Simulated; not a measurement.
# SiF4, a composed functional: a self-consistent calculation at fixed positions

Program: an electronic-structure code (development build), plane waves with its own PAW datasets. The cell is strained, with displaced atoms. It was generated, and needn't be a real material.

## Input

Lengths are in Å, energies in eV and positions fractional. Keys for the starting density, mixing and convergence are left out.

```yaml
crystal:
  lattice:
    - [-2.782978, 2.563614, 2.664755]
    - [2.864891, -2.643724, 2.826779]
    - [2.821021, 2.681766, -2.744866]
  atoms:
    - { symbol: Si, position: [0.018546, 0.010581, 0.000953] }
    - { symbol: F, position: [0.314593, 0.29175, 0.30038] }
    - { symbol: F, position: [0.653421, 0.011778, 0.97714] }
    - { symbol: F, position: [0.012203, 0.013683, 0.661412] }
    - { symbol: F, position: [0.001327, 0.648545, 0.990813] }
kpoints:
  mp_grid: { grid: [5, 5, 5], shift: [0.5, 0.5, 0.5] }
magnetization:
  spin_polarized: false
scf:
  occupations: { method: cold, width: 0.0521 }
  lower_state_search: "off"
hamiltonian:
  pseudopotentials: { kind: paw }
  xc: { exchange: rpbe, correlation: pbe }
basis:
  ecutwfc: 420
```

## Result

- Free energy: -3884.2388 eV per cell, -776.8478 eV per atom (its zero depends on the PAW datasets)
- Energy extrapolated to zero smearing: -3884.2388 eV per cell
- Valence electrons: 32
- k-points at the start of the run: 63
- Spin: not polarised

Electrons near each atom are the smooth valence density's integral over a sphere (radii in Å: Si 1.40, F 0.96). The spheres may overlap, only waves up to 11 Å⁻¹ are summed, and the values aren't ionic charges.

| Atom | Electrons |
|---|---|
| Si 1 | 8.51 |
| F 2 | 6.94 |
| F 3 | 6.77 |
| F 4 | 6.79 |
| F 5 | 6.74 |

Long-wave Fourier components of the smooth valence density, as its integral over the cell times exp(-iG·r), in electrons:

| h k l | d, Å | Re | Im |
|---|---|---|---|
| 0 1 0 | 4.008 | 8.52 | -2.05 |
| 1 0 -1 | 3.891 | 7.24 | -0.56 |
| 0 0 1 | 3.882 | 8.47 | 0.63 |
| 0 1 -1 | 3.849 | 6.43 | -0.85 |
| 1 -1 0 | 3.826 | 5.97 | -1.00 |
| 1 0 0 | 3.735 | 7.57 | -1.23 |
| 1 -1 -1 | 2.842 | -9.00 | 1.20 |
| 1 1 -1 | 2.744 | -9.25 | 0.23 |
| 1 -1 1 | 2.622 | -10.8 | -1.07 |
| 1 -2 0 | 2.297 | -0.10 | 12.8 |
| 0 1 1 | 2.296 | -3.99 | 10.4 |
| 0 2 -1 | 2.276 | -0.89 | -13.6 |
| 1 0 -2 | 2.275 | 0.66 | 12.5 |
| 1 1 -2 | 2.243 | 0.22 | 12.4 |

This state isn't known to be the ground state.
